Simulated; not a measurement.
# Ge4LiFe6, r2SCAN: a self-consistent calculation at fixed positions

Program: an electronic-structure code (development build), plane waves with its own PAW datasets. The cell is strained, with displaced atoms. It was generated, and needn't be a real material.

## Input

Lengths are in Å, energies in eV and positions fractional. Keys for the starting density, mixing and convergence are left out.

```yaml
crystal:
  lattice:
    - [5.007488, -0.081572, -0.008706]
    - [-2.574388, 4.389583, 0.020696]
    - [0.035786, -2.874681, 6.422997]
  atoms:
    - { symbol: Ge, position: [0.338721, 0.677161, 0.01095] }
    - { symbol: Ge, position: [0.681043, 0.342983, 0.012932] }
    - { symbol: Li, position: [0.946044, 0.988581, 0.993919] }
    - { symbol: Fe, position: [0.619307, 0.727709, 0.302376] }
    - { symbol: Fe, position: [0.584382, 0.188714, 0.285862] }
    - { symbol: Fe, position: [0.137397, 0.740384, 0.322961] }
    - { symbol: Fe, position: [0.403948, 0.311781, 0.664056] }
    - { symbol: Fe, position: [0.864054, 0.277749, 0.667486] }
    - { symbol: Fe, position: [0.396698, 0.782826, 0.68441] }
    - { symbol: Ge, position: [0.147322, 0.245503, 0.40676] }
    - { symbol: Ge, position: [0.87945, 0.747637, 0.601531] }
kpoints:
  mp_grid: { grid: [4, 5, 3], shift: [0.5, 0.0, 0.0] }
magnetization:
  spin_polarized: false
scf:
  occupations: { method: fermi_dirac }
  lower_state_search: "off"
hamiltonian:
  pseudopotentials: { kind: paw }
  xc: r2scan
basis:
  ecutwfc: 500
```

## Result

- Free energy: -44327.1907 eV per cell, -4029.7446 eV per atom (its zero depends on the PAW datasets)
- Energy extrapolated to zero smearing: -44326.8821 eV per cell
- Valence electrons: 155
- k-points at the start of the run: 30
- Spin: not polarised

Electrons near each atom are the smooth valence density's integral over a sphere (radii in Å: Ge 1.40, Li 1.40, Fe 1.40). The spheres may overlap, only waves up to 11 Å⁻¹ are summed, and the values aren't ionic charges.

| Atom | Electrons |
|---|---|
| Ge 1 | 13.32 |
| Ge 2 | 13.25 |
| Li 3 | 2.83 |
| Fe 4 | 16.17 |
| Fe 5 | 16.25 |
| Fe 6 | 16.21 |
| Fe 7 | 16.38 |
| Fe 8 | 16.06 |
| Fe 9 | 16.09 |
| Ge 10 | 13.83 |
| Ge 11 | 13.44 |

Long-wave Fourier components of the smooth valence density, as the integral over the cell of the density times exp(-iG·r), in electrons:

| h k l | d, Å | Re | Im |
|---|---|---|---|
| 0 0 1 | 6.434 | -28.3 | -3.88 |
| 1 -1 0 | 4.296 | -14.2 | -0.67 |
| 0 1 -1 | 4.234 | -16.1 | 7.10 |
| 1 0 0 | 4.178 | -19.1 | 0.27 |
| 1 -1 1 | 3.994 | -22.1 | 2.20 |
| 0 1 0 | 3.975 | -10.9 | 2.56 |
| 1 0 -1 | 3.910 | -14.8 | 1.69 |
| 1 -1 -1 | 3.262 | -8.38 | 0.36 |
| 0 1 -2 | 3.218 | -4.22 | -10.0 |
| 0 0 2 | 3.217 | -18.7 | -10.9 |
| 1 0 1 | 3.203 | -10.3 | 7.22 |
| 0 1 1 | 2.897 | 2.38 | -3.53 |
| 1 -1 2 | 2.892 | 6.60 | 3.40 |
| 1 0 -2 | 2.865 | 4.73 | -7.70 |

This state isn't known to be the ground state. Spin polarisation was switched off, and a magnetic state may lie much lower.
